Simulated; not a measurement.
# I2O2Te2, PBEsol with spin-orbit coupling: a self-consistent calculation at fixed positions

Program: an electronic-structure code (development build), plane waves with its own PAW datasets. The cell is a known structure type with other elements put in, at an estimated volume. It was generated, and needn't be a real material.

## Input

Lengths are in Å, energies in eV and positions fractional. Keys for the starting density, mixing and convergence are left out.

```yaml
crystal:
  lattice:
    - [4.042752, 0.0, 0.0]
    - [0.0, 3.605428, 0.0]
    - [0.0, 0.0, 8.635654]
  atoms:
    - { symbol: I, position: [0.0, 0.5, 0.113] }
    - { symbol: I, position: [0.5, 0.0, 0.887] }
    - { symbol: O, position: [0.0, 0.0, 0.98] }
    - { symbol: O, position: [0.5, 0.5, 0.02] }
    - { symbol: Te, position: [0.0, 0.0, 0.336] }
    - { symbol: Te, position: [0.5, 0.5, 0.664] }
kpoints:
  mp_grid: { grid: [5, 5, 2], shift: [0.5, 0.5, 0.5] }
magnetization:
  noncollinear: true
  spin_orbit: true
scf:
  occupations: { method: gaussian, width: 0.0657 }
hamiltonian:
  pseudopotentials: { kind: paw_fr }
  xc: pbesol
basis:
  ecutwfc: 420
```

## Result

- Free energy: -29789.4982 eV per cell, -4964.9164 eV per atom (its zero depends on the PAW datasets)
- Energy extrapolated to zero smearing: -29789.4937 eV per cell
- Valence electrons: 78
- k-points at the start of the run: 9
- Spin: spinor wavefunctions, with every site's spin moment under 0.01 μB

Electrons near each atom are the smooth valence density's integral over a sphere (radii in Å: I 1.40, O 0.95, Te 1.40). The spheres may overlap, only waves up to 11 Å⁻¹ are summed, and the values aren't ionic charges.

| Atom | Electrons |
|---|---|
| I 1 | 15.41 |
| I 2 | 15.41 |
| O 3 | 5.76 |
| O 4 | 5.76 |
| Te 5 | 14.19 |
| Te 6 | 14.19 |

Long-wave Fourier components of the smooth valence density, as its integral over the cell times exp(-iG·r), in electrons:

| h k l | d, Å | Re | Im |
|---|---|---|---|
| 0 0 1 | 8.636 | 20.0 | 0.00 |
| 0 0 2 | 4.318 | 2.39 | 0.00 |
| 1 0 1 | 3.661 | 0.00 | -32.5 |
| 1 0 -1 | 3.661 | 0.00 | 32.5 |
| 0 1 1 | 3.327 | 0.00 | -2.22 |
| 0 1 -1 | 3.327 | 0.00 | 2.22 |
| 1 0 2 | 2.951 | 0.00 | -1.10 |
| 1 0 -2 | 2.951 | 0.00 | 1.10 |
| 0 0 3 | 2.879 | 15.7 | 0.00 |
| 0 1 2 | 2.768 | 0.00 | 36.0 |
| 0 1 -2 | 2.768 | 0.00 | -36.0 |
| 1 1 0 | 2.691 | 6.99 | 0.00 |
| 1 -1 0 | 2.691 | 6.99 | 0.00 |
| 1 1 1 | 2.569 | -13.6 | 0.00 |

This state isn't known to be the ground state.
